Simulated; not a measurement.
# Ba2Zn2P2F2, r2SCAN: a self-consistent calculation at fixed positions

Program: an electronic-structure code (development build), plane waves with its own PAW datasets. The cell is strained, with displaced atoms. It was generated, and needn't be a real material.

## Input

Lengths are in Å, energies in eV and positions fractional. Keys for the starting density, mixing and convergence are left out.

```yaml
crystal:
  lattice:
    - [4.13664, -0.104278, 0.066791]
    - [-0.104278, 4.048501, 0.017676]
    - [0.151978, 0.04022, 9.741236]
  atoms:
    - { symbol: Ba, position: [0.286974, 0.293998, 0.34203] }
    - { symbol: Ba, position: [0.772601, 0.739027, 0.691806] }
    - { symbol: Zn, position: [0.196764, 0.795471, 0.0029] }
    - { symbol: Zn, position: [0.714966, 0.19636, 0.017989] }
    - { symbol: P, position: [0.779508, 0.795893, 0.132249] }
    - { symbol: P, position: [0.237454, 0.258852, 0.856076] }
    - { symbol: F, position: [0.23049, 0.789621, 0.486977] }
    - { symbol: F, position: [0.798778, 0.318063, 0.494392] }
kpoints:
  mp_grid: { grid: [4, 5, 2], shift: [0.5, 0.0, 0.0] }
magnetization:
  spin_polarized: false
scf:
  occupations: { method: fermi_dirac, width: 0.0414 }
  lower_state_search: "off"
hamiltonian:
  pseudopotentials: { kind: paw }
  xc: r2scan
basis:
  ecutwfc: 500
```

## Result

- Free energy: -21727.3238 eV per cell, -2715.9155 eV per atom (its zero depends on the PAW datasets)
- Energy extrapolated to zero smearing: -21727.3238 eV per cell
- Valence electrons: 68
- k-points at the start of the run: 20
- Spin: not polarised

Electrons near each atom are the smooth valence density's integral over a sphere (radii in Å: Ba 1.40, Zn 1.40, P 1.39, F 0.96). The spheres may overlap, only waves up to 11 Å⁻¹ are summed, and the values aren't ionic charges.

| Atom | Electrons |
|---|---|
| Ba 1 | 7.40 |
| Ba 2 | 7.36 |
| Zn 3 | 11.66 |
| Zn 4 | 11.69 |
| P 5 | 5.08 |
| P 6 | 4.61 |
| F 7 | 6.75 |
| F 8 | 6.75 |

Long-wave Fourier components of the smooth valence density, as its integral over the cell times exp(-iG·r), in electrons:

| h k l | d, Å | Re | Im |
|---|---|---|---|
| 0 0 1 | 9.737 | 7.15 | -1.25 |
| 0 0 2 | 4.869 | 24.7 | 0.38 |
| 1 0 0 | 4.131 | 4.07 | 0.10 |
| 0 1 0 | 4.045 | 3.78 | 0.58 |
| 1 0 1 | 3.848 | -4.42 | 2.95 |
| 1 0 -1 | 3.760 | 2.93 | 0.04 |
| 0 1 1 | 3.748 | 3.26 | 0.44 |
| 0 1 -1 | 3.722 | 12.7 | 1.12 |
| 0 0 3 | 3.246 | 9.26 | -8.30 |
| 1 0 2 | 3.201 | 15.6 | -1.94 |
| 0 1 2 | 3.126 | 12.4 | -2.47 |
| 1 0 -2 | 3.101 | -8.33 | -0.25 |
| 0 1 -2 | 3.096 | -2.56 | 1.78 |
| 1 -1 0 | 2.967 | -15.4 | -6.70 |

This state isn't known to be the ground state.
